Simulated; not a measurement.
# N4Al8C3, PBE: a self-consistent calculation at fixed positions

Program: an electronic-structure code (development build), plane waves with its own PAW datasets. The cell is a crystal's, with a point defect. It was generated, and needn't be a real material.

## Input

Lengths are in Å, energies in eV and positions fractional. Keys for the starting density, mixing and convergence are left out.

```yaml
crystal:
  lattice:
    - [3.211152, -0.008776, 0.001663]
    - [-1.613177, 2.792685, -0.004006]
    - [0.014576, -1.879816, 18.4506]
  atoms:
    - { symbol: "N", position: [0.070341, 0.197877, 0.297731] }
    - { symbol: Al, position: [0.886289, 0.775987, 0.69718] }
    - { symbol: Al, position: [0.155744, 0.28708, 0.454305] }
    - { symbol: Al, position: [0.868572, 0.700722, 0.552222] }
    - { symbol: "N", position: [0.745968, 0.444209, 0.161248] }
    - { symbol: "N", position: [0.293792, 0.563849, 0.83547] }
    - { symbol: Al, position: [0.777949, 0.572053, 0.330494] }
    - { symbol: "N", position: [0.214205, 0.447096, 0.670888] }
    - { symbol: C, position: [0.816544, 0.622825, 0.437112] }
    - { symbol: C, position: [0.19793, 0.382528, 0.564765] }
    - { symbol: Al, position: [0.679328, 0.361766, 0.05533] }
    - { symbol: Al, position: [0.290973, 0.626854, 0.942282] }
    - { symbol: Al, position: [0.044212, 0.108691, 0.191763] }
    - { symbol: Al, position: [0.921661, 0.880529, 0.808879] }
    - { symbol: C, position: [0.98603, 0.988608, 0.002125] }
kpoints:
  mp_grid: { grid: [6, 6, 1], shift: [0.5, 0.5, 0.5] }
magnetization:
  spin_polarized: false
scf:
  occupations: { method: fermi_dirac }
  lower_state_search: "off"
hamiltonian:
  pseudopotentials: { kind: paw }
  xc: pbe
basis:
  ecutwfc: 420
```

## Result

- Free energy: -6592.3342 eV per cell, -439.4889 eV per atom (its zero depends on the PAW datasets)
- Energy extrapolated to zero smearing: -6592.3108 eV per cell
- Valence electrons: 56
- k-points at the start of the run: 18
- Spin: not polarised

Electrons near each atom are the smooth valence density's integral over a sphere (radii in Å: N 1.02, Al 1.40, C 1.06). The spheres may overlap, only waves up to 11 Å⁻¹ are summed, and the values aren't ionic charges.

| Atom | Electrons |
|---|---|
| N 1 | 5.06 |
| Al 2 | 3.31 |
| Al 3 | 3.54 |
| Al 4 | 3.59 |
| N 5 | 5.07 |
| N 6 | 5.05 |
| Al 7 | 3.06 |
| N 8 | 4.93 |
| C 9 | 4.26 |
| C 10 | 4.12 |
| Al 11 | 2.74 |
| Al 12 | 2.59 |
| Al 13 | 3.09 |
| Al 14 | 3.29 |
| C 15 | 3.94 |

Long-wave Fourier components of the smooth valence density, as its integral over the cell times exp(-iG·r), in electrons:

| h k l | d, Å | Re | Im |
|---|---|---|---|
| 0 0 1 | 18.448 | -2.42 | 0.03 |
| 0 0 2 | 9.224 | -1.03 | -1.01 |
| 0 0 3 | 6.149 | -0.46 | 1.17 |
| 0 0 4 | 4.612 | -0.39 | -0.44 |
| 0 0 5 | 3.690 | 2.10 | -2.67 |
| 0 0 6 | 3.075 | 10.3 | 2.73 |
| 1 -1 0 | 2.785 | 6.49 | 4.97 |
| 0 1 -1 | 2.785 | 7.48 | 4.68 |
| 1 -1 1 | 2.776 | -9.05 | -2.82 |
| 0 1 0 | 2.774 | -9.54 | -3.11 |
| 1 0 0 | 2.773 | 8.01 | -3.49 |
| 1 0 -1 | 2.762 | -9.94 | 4.76 |
| 0 1 -2 | 2.735 | 6.34 | -0.08 |
| 1 -1 -1 | 2.733 | 5.98 | -0.68 |

This state isn't known to be the ground state.
